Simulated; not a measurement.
# NiAsEr, PBE: a self-consistent calculation at fixed positions

Program: an electronic-structure code (development build), plane waves with its own PAW datasets. The cell is a known structure type with other elements put in, then strained and with its atoms displaced. It was generated, and needn't be a real material.

## Input

Lengths are in Å, energies in eV and positions fractional. Keys for the starting density, mixing and convergence are left out.

```yaml
crystal:
  lattice:
    - [-0.009086, 3.09228, 3.092694]
    - [3.080785, 0.011373, 3.072235]
    - [3.077556, 3.068592, 0.014602]
  atoms:
    - { symbol: Ni, position: [0.496526, 0.50202, 0.500047] }
    - { symbol: As, position: [0.243943, 0.264018, 0.254678] }
    - { symbol: Er, position: [0.999065, 0.004056, 0.999638] }
kpoints:
  mp_grid: { grid: [5, 5, 5], shift: [0.0, 0.0, 0.5] }
magnetization:
  spin_polarized: false
scf:
  occupations: { method: fermi_dirac }
  lower_state_search: "off"
hamiltonian:
  pseudopotentials: { kind: paw }
  xc: pbe
basis:
  ecutwfc: 420
```

## Result

- Free energy: -22783.5027 eV per cell, -7594.5009 eV per atom (its zero depends on the PAW datasets)
- Energy extrapolated to zero smearing: -22783.2048 eV per cell
- Valence electrons: 55
- k-points at the start of the run: 63
- Spin: not polarised

Electrons near each atom are the smooth valence density's integral over a sphere (radii in Å: Ni 1.38, As 1.40, Er 1.40). The spheres may overlap, only waves up to 11 Å⁻¹ are summed, and the values aren't ionic charges.

| Atom | Electrons |
|---|---|
| Ni 1 | 17.44 |
| As 2 | 14.38 |
| Er 3 | 20.19 |

Long-wave Fourier components of the smooth valence density, as its integral over the cell times exp(-iG·r), in electrons:

| h k l | d, Å | Re | Im |
|---|---|---|---|
| 1 0 0 | 3.575 | 1.85 | -11.4 |
| 1 1 1 | 3.561 | 2.29 | 10.7 |
| 0 1 0 | 3.543 | 0.40 | -11.3 |
| 0 0 1 | 3.538 | 1.05 | -11.1 |
| 0 1 1 | 3.084 | 18.4 | 0.69 |
| 1 1 0 | 3.075 | 18.3 | 0.35 |
| 1 0 1 | 3.075 | 18.3 | 0.33 |
| 2 1 1 | 2.187 | 30.3 | -0.10 |
| 1 -1 0 | 2.182 | 30.2 | 1.72 |
| 1 0 -1 | 2.179 | 30.2 | 0.82 |
| 1 2 1 | 2.175 | 30.0 | -1.81 |
| 1 1 2 | 2.173 | 30.1 | -0.92 |
| 0 1 -1 | 2.162 | 30.0 | -0.90 |
| 1 -1 -1 | 1.863 | -1.48 | 6.41 |

This state isn't known to be the ground state.
